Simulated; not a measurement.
# W4Cd2, PBE with spin-orbit coupling: a self-consistent calculation at fixed positions

Program: an electronic-structure code (development build), plane waves with its own PAW datasets. The cell is a known structure type with other elements put in, at an estimated volume. It was generated, and needn't be a real material.

## Input

Lengths are in Å, energies in eV and positions fractional. Keys for the starting density, mixing and convergence are left out.

```yaml
crystal:
  lattice:
    - [1.4767079, 4.43012267, -6.91707376]
    - [2.95341478, 0.0, 0.0]
    - [-1.4767079, 1.47670688, 6.91707376]
  atoms:
    - { symbol: W, position: [0.338, 0.324, 0.986], spin: 1, spin_axis: [-0.20438, 0.20438, 0.95732] }
    - { symbol: W, position: [0.838, 0.324, 0.486], spin: 1, spin_axis: [-0.20438, 0.20438, 0.95732] }
    - { symbol: W, position: [0.162, 0.676, 0.514], spin: 1, spin_axis: [-0.20438, 0.20438, 0.95732] }
    - { symbol: W, position: [0.662, 0.676, 0.014], spin: 1, spin_axis: [-0.20438, 0.20438, 0.95732] }
    - { symbol: Cd, position: [0.0, 0.0, 0.0] }
    - { symbol: Cd, position: [0.5, 0.0, 0.5] }
kpoints:
  mp_grid: { grid: [3, 6, 4], shift: [0.5, 0.0, 0.5] }
magnetization:
  noncollinear: true
  spin_orbit: true
scf:
  occupations: { method: fermi_dirac }
hamiltonian:
  pseudopotentials: { kind: paw_fr }
  xc: pbe
basis:
  ecutwfc: 420
```

## Result

- Free energy: -58147.1849 eV per cell, -9691.1975 eV per atom (its zero depends on the PAW datasets)
- Energy extrapolated to zero smearing: -58147.0705 eV per cell
- Valence electrons: 96
- k-points at the start of the run: 36
- Spin: spinor wavefunctions, with every site's spin moment under 0.01 μB

Electrons near each atom are the smooth valence density's integral over a sphere (radii in Å: W 1.40, Cd 1.40). The spheres may overlap, only waves up to 11 Å⁻¹ are summed, and the values aren't ionic charges.

| Atom | Electrons |
|---|---|
| W 1 | 12.19 |
| W 2 | 12.19 |
| W 3 | 12.19 |
| W 4 | 12.19 |
| Cd 5 | 18.80 |
| Cd 6 | 18.80 |

Long-wave Fourier components of the smooth valence density, as its integral over the cell times exp(-iG·r), in electrons:

| h k l | d, Å | Re | Im |
|---|---|---|---|
| 1 0 -1 | 6.917 | 7.41 | 0.00 |
| 2 0 -2 | 3.458 | 19.9 | 0.00 |
| 1 1 -1 | 2.888 | 13.9 | 0.00 |
| 2 0 0 | 2.888 | 13.9 | 0.00 |
| 0 1 0 | 2.888 | 13.9 | 0.00 |
| 1 0 1 | 2.888 | 13.9 | 0.00 |
| 2 1 -2 | 2.487 | 45.4 | 0.00 |
| 3 0 -1 | 2.487 | 45.4 | 0.00 |
| 1 -1 -1 | 2.487 | 45.4 | 0.00 |
| 0 0 2 | 2.487 | 45.4 | 0.00 |
| 3 0 -3 | 2.306 | 40.5 | 0.00 |
| 1 -1 1 | 2.088 | 36.0 | 0.00 |
| 2 1 0 | 2.088 | 36.1 | 0.00 |
| 3 1 -3 | 2.019 | 6.92 | 0.00 |

This state isn't known to be the ground state.
